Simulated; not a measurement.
# Nd6Tl2, PBEsol +U: a self-consistent calculation at fixed positions

Program: an electronic-structure code (development build), plane waves with its own PAW datasets. The cell is strained, with displaced atoms. It was generated, and needn't be a real material.

## Input

Lengths are in Å, energies in eV and positions fractional. Keys for the starting density, mixing and convergence are left out.

```yaml
crystal:
  lattice:
    - [10.079959, 0.003087, 0.043115]
    - [0.001544, 5.067725, -0.006254]
    - [0.021558, -0.006254, 5.059643]
  atoms:
    - { symbol: Nd, position: [0.992462, 0.529134, 0.457758] }
    - { symbol: Nd, position: [0.475031, 0.588779, 0.472442] }
    - { symbol: Nd, position: [0.225206, 0.006173, 0.48342] }
    - { symbol: Nd, position: [0.753494, 0.962082, 0.427911] }
    - { symbol: Nd, position: [0.228739, 0.560415, 0.998354] }
    - { symbol: Nd, position: [0.738257, 0.486243, 0.957728] }
    - { symbol: Tl, position: [0.998466, 0.018243, 0.028009] }
    - { symbol: Tl, position: [0.508966, 0.943306, 0.963284] }
kpoints:
  mp_grid: { grid: [2, 4, 4], shift: [0.0, 0.0, 0.0] }
magnetization:
  spin_polarized: false
scf:
  occupations: { method: gaussian, width: 0.0511 }
hamiltonian:
  pseudopotentials: { kind: paw }
  xc: pbesol
  hubbard: { projectors: atomic, sites: [{ species: Nd, l: f, u_eff: 2.62 }] }
basis:
  ecutwfc: 420
```

## Result

- Free energy: -65985.2568 eV per cell, -8248.1571 eV per atom (its zero depends on the PAW datasets)
- Energy extrapolated to zero smearing: -65985.2474 eV per cell
- Valence electrons: 110
- k-points at the start of the run: 20
- Spin: not polarised

Electrons near each atom are the smooth valence density's integral over a sphere (radii in Å: Nd 1.40, Tl 1.40). The spheres may overlap, only waves up to 11 Å⁻¹ are summed, and the values aren't ionic charges.

| Atom | Electrons |
|---|---|
| Nd 1 | 11.62 |
| Nd 2 | 11.60 |
| Nd 3 | 11.60 |
| Nd 4 | 11.59 |
| Nd 5 | 11.59 |
| Nd 6 | 11.55 |
| Tl 7 | 11.40 |
| Tl 8 | 11.39 |

Eigenvalues of the Hubbard occupation matrices (for one spin):

- Nd 1 4f: 0.00 0.01 0.01 0.01 0.01 0.75 0.95
- Nd 2 4f: 0.00 0.01 0.01 0.01 0.01 0.74 0.96
- Nd 3 4f: 0.00 0.01 0.01 0.01 0.01 0.75 0.95
- Nd 4 4f: 0.00 0.01 0.01 0.01 0.01 0.75 0.95
- Nd 5 4f: 0.00 0.01 0.01 0.01 0.01 0.73 0.95
- Nd 6 4f: 0.00 0.01 0.01 0.01 0.01 0.75 0.95

Long-wave Fourier components of the smooth valence density, as its integral over the cell times exp(-iG·r), in electrons:

| h k l | d, Å | Re | Im |
|---|---|---|---|
| 1 0 0 | 10.080 | 3.23 | -0.38 |
| 0 1 0 | 5.068 | 1.32 | 14.8 |
| 0 0 1 | 5.059 | 0.59 | -6.78 |
| 2 0 0 | 5.040 | 0.18 | -3.75 |
| 1 0 1 | 4.537 | -0.31 | -3.06 |
| 1 1 0 | 4.529 | 2.65 | -6.69 |
| 1 -1 0 | 4.527 | -1.94 | 7.84 |
| 1 0 -1 | 4.506 | -1.44 | 7.41 |
| 2 0 1 | 3.586 | 1.56 | -5.80 |
| 0 1 -1 | 3.585 | -1.25 | -0.01 |
| 0 1 1 | 3.576 | 1.22 | -5.57 |
| 2 1 0 | 3.575 | 0.82 | 1.09 |
| 2 -1 0 | 3.572 | 2.03 | -6.03 |
| 2 0 -1 | 3.555 | -0.56 | -4.14 |

This state isn't known to be the ground state.
